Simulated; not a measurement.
# Eu3Bi, PBE: a self-consistent calculation at fixed positions

Program: an electronic-structure code (development build), plane waves with its own PAW datasets. The cell is a known structure type with other elements put in, at an estimated volume. It was generated, and needn't be a real material.

## Input

Lengths are in Å, energies in eV and positions fractional. Keys for the starting density, mixing and convergence are left out.

```yaml
crystal:
  lattice:
    - [0.0, 4.13900041, 4.13900041]
    - [4.13900041, 0.0, 4.13900041]
    - [4.13900041, 4.13900041, 0.0]
  atoms:
    - { symbol: Eu, position: [0.5, 0.5, 0.5] }
    - { symbol: Eu, position: [0.75, 0.75, 0.75] }
    - { symbol: Bi, position: [0.0, 0.0, 0.0] }
    - { symbol: Eu, position: [0.25, 0.25, 0.25] }
kpoints:
  mp_grid: { grid: [4, 4, 4], shift: [0.0, 0.0, 0.0] }
magnetization:
  spin_polarized: true
scf:
  occupations: { method: fermi_dirac }
hamiltonian:
  pseudopotentials: { kind: paw }
  xc: pbe
basis:
  ecutwfc: 420
```

## Result

- Free energy: -38697.6006 eV per cell, -9674.4002 eV per atom (its zero depends on the PAW datasets)
- Energy extrapolated to zero smearing: -38697.5044 eV per cell
- Valence electrons: 66
- k-points at the start of the run: 8
- Spin: collinear
- Total spin moment of the cell: about 23.5 μB

Electrons near each atom are the smooth valence density's integral over a sphere (radii in Å: Eu 1.40, Bi 1.40). The spheres may overlap, only waves up to 11 Å⁻¹ are summed, and the values aren't ionic charges. The spin moments are the program's own, from other spheres that don't overlap.

| Atom | Electrons | Spin moment, μB |
|---|---|---|
| Eu 1 | 14.88 | 7.42 |
| Eu 2 | 14.82 | 7.24 |
| Bi 3 | 12.85 | -0.08 |
| Eu 4 | 14.82 | 7.24 |

Long-wave Fourier components of the smooth valence density, as its integral over the cell times exp(-iG·r), in electrons:

| h k l | d, Å | Re | Im |
|---|---|---|---|
| 0 0 1 | 4.779 | -1.68 | 0.00 |
| 0 1 0 | 4.779 | -1.68 | 0.00 |
| 1 0 0 | 4.779 | -1.68 | 0.00 |
| 1 1 1 | 4.779 | -1.68 | 0.00 |
| 0 1 1 | 4.139 | -1.70 | 0.00 |
| 1 0 1 | 4.139 | -1.70 | 0.00 |
| 1 1 0 | 4.139 | -1.70 | 0.00 |
| 0 1 -1 | 2.927 | 36.2 | 0.00 |
| 1 0 -1 | 2.927 | 36.2 | 0.00 |
| 1 1 2 | 2.927 | 36.2 | 0.00 |
| 1 -1 0 | 2.927 | 36.2 | 0.00 |
| 1 2 1 | 2.927 | 36.2 | 0.00 |
| 2 1 1 | 2.927 | 36.2 | 0.00 |
| 0 1 2 | 2.496 | -1.93 | 0.00 |

This state isn't known to be the ground state.
